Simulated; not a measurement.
# Bi4I4S4, PBEsol: a self-consistent calculation at fixed positions

Program: an electronic-structure code (development build), plane waves with its own PAW datasets. The cell is a known structure type with other elements put in, then strained and with its atoms displaced. It was generated, and needn't be a real material.

## Input

Lengths are in Å, energies in eV and positions fractional. Keys for the starting density, mixing and convergence are left out.

```yaml
crystal:
  lattice:
    - [8.329428, 0.054145, -0.122973]
    - [0.069404, 10.429572, -0.019174]
    - [-0.063882, -0.00777, 4.269325]
  atoms:
    - { symbol: Bi, position: [0.178621, 0.097321, 0.253776] }
    - { symbol: Bi, position: [0.872827, 0.878029, 0.752675] }
    - { symbol: Bi, position: [0.673567, 0.387813, 0.298765] }
    - { symbol: Bi, position: [0.335141, 0.626783, 0.699151] }
    - { symbol: I, position: [0.49862, 0.791261, 0.246807] }
    - { symbol: I, position: [0.503335, 0.216532, 0.75156] }
    - { symbol: I, position: [0.016751, 0.700005, 0.231255] }
    - { symbol: I, position: [0.035865, 0.298436, 0.768217] }
    - { symbol: S, position: [0.751669, 0.053996, 0.30746] }
    - { symbol: S, position: [0.220199, 0.944338, 0.743296] }
    - { symbol: S, position: [0.261311, 0.465592, 0.220939] }
    - { symbol: S, position: [0.726996, 0.539768, 0.703739] }
kpoints:
  mp_grid: { grid: [2, 2, 4], shift: [0.0, 0.5, 0.0] }
magnetization:
  spin_polarized: false
scf:
  occupations: { method: fermi_dirac }
  lower_state_search: "off"
hamiltonian:
  pseudopotentials: { kind: paw }
  xc: pbesol
basis:
  ecutwfc: 420
```

## Result

- Free energy: -82237.4059 eV per cell, -6853.1172 eV per atom (its zero depends on the PAW datasets)
- Energy extrapolated to zero smearing: -82237.3826 eV per cell
- Valence electrons: 152
- k-points at the start of the run: 8
- Spin: not polarised

Electrons near each atom are the smooth valence density's integral over a sphere (radii in Å: Bi 1.40, I 1.40, S 1.32). The spheres may overlap, only waves up to 11 Å⁻¹ are summed, and the values aren't ionic charges.

| Atom | Electrons |
|---|---|
| Bi 1 | 12.59 |
| Bi 2 | 12.57 |
| Bi 3 | 12.69 |
| Bi 4 | 12.61 |
| I 5 | 15.08 |
| I 6 | 15.05 |
| I 7 | 15.08 |
| I 8 | 15.04 |
| S 9 | 5.00 |
| S 10 | 5.17 |
| S 11 | 5.11 |
| S 12 | 5.24 |

Long-wave Fourier components of the smooth valence density, as its integral over the cell times exp(-iG·r), in electrons:

| h k l | d, Å | Re | Im |
|---|---|---|---|
| 0 1 0 | 10.429 | -1.59 | 2.56 |
| 1 0 0 | 8.326 | 1.53 | -7.01 |
| 1 1 0 | 6.549 | 7.94 | 0.75 |
| 1 -1 0 | 6.466 | 3.84 | -4.60 |
| 0 2 0 | 5.214 | -26.5 | 1.33 |
| 1 2 0 | 4.446 | -21.9 | 4.88 |
| 1 -2 0 | 4.394 | 28.3 | -0.62 |
| 0 0 1 | 4.268 | -5.17 | 0.11 |
| 2 0 0 | 4.163 | 16.4 | -7.48 |
| 0 1 -1 | 3.955 | -15.3 | 0.56 |
| 0 1 1 | 3.945 | 20.4 | -0.41 |
| 2 1 0 | 3.884 | -23.6 | 6.81 |
| 2 -1 0 | 3.849 | 26.2 | -1.76 |
| 1 0 -1 | 3.845 | 3.94 | -5.28 |

This state isn't known to be the ground state.
